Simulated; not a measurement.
# BaIrGeH, a composed functional: a self-consistent calculation at fixed positions

Program: an electronic-structure code (development build), plane waves with its own PAW datasets. The cell is a known structure type with other elements put in, then strained and with its atoms displaced. It was generated, and needn't be a real material.

## Input

Lengths are in Å, energies in eV and positions fractional. Keys for the starting density, mixing and convergence are left out.

```yaml
crystal:
  lattice:
    - [2.181707, 3.74947, -0.040984]
    - [-2.207463, 3.76434, -0.068676]
    - [0.033245, -0.076007, 5.272511]
  atoms:
    - { symbol: Ba, position: [0.002066, 0.019519, 0.01834] }
    - { symbol: Ir, position: [0.669177, 0.667108, 0.534356] }
    - { symbol: Ge, position: [0.344235, 0.308261, 0.445232] }
    - { symbol: H, position: [0.683766, 0.673951, 0.869473] }
kpoints:
  mp_grid: { grid: [5, 5, 4], shift: [0.0, 0.0, 0.5] }
magnetization:
  spin_polarized: false
scf:
  occupations: { method: fermi_dirac }
  lower_state_search: "off"
hamiltonian:
  pseudopotentials: { kind: paw }
  xc: { exchange: r2scan, correlation: pbe }
basis:
  ecutwfc: 500
```

## Result

- Free energy: -22230.5470 eV per cell, -5557.6367 eV per atom (its zero depends on the PAW datasets)
- Energy extrapolated to zero smearing: -22230.5262 eV per cell
- Valence electrons: 42
- k-points at the start of the run: 50
- Spin: not polarised

Electrons near each atom are the smooth valence density's integral over a sphere (radii in Å: Ba 1.40, Ir 1.40, Ge 1.40, H 0.66). The spheres may overlap, only waves up to 11 Å⁻¹ are summed, and the values aren't ionic charges.

| Atom | Electrons |
|---|---|
| Ba 1 | 7.37 |
| Ir 2 | 15.93 |
| Ge 3 | 12.99 |
| H 4 | 0.68 |

Long-wave Fourier components of the smooth valence density, as its integral over the cell times exp(-iG·r), in electrons:

| h k l | d, Å | Re | Im |
|---|---|---|---|
| 0 0 1 | 5.271 | -18.1 | -1.21 |
| 0 1 0 | 3.800 | -5.41 | 0.52 |
| 1 0 0 | 3.779 | -7.37 | 2.26 |
| 1 1 0 | 3.756 | -8.14 | -2.77 |
| 0 1 -1 | 3.120 | 17.3 | 0.49 |
| 1 1 -1 | 3.101 | 8.78 | 0.06 |
| 1 0 -1 | 3.076 | 18.5 | -0.79 |
| 1 0 1 | 3.065 | 8.15 | -0.41 |
| 0 1 1 | 3.046 | 5.94 | -0.47 |
| 1 1 1 | 3.018 | 18.2 | 0.11 |
| 0 0 2 | 2.635 | 17.0 | 2.12 |
| 1 -1 0 | 2.194 | 16.2 | -1.71 |
| 0 1 -2 | 2.192 | -10.2 | 0.37 |
| 1 1 -2 | 2.187 | 1.00 | 1.66 |

This state isn't known to be the ground state.
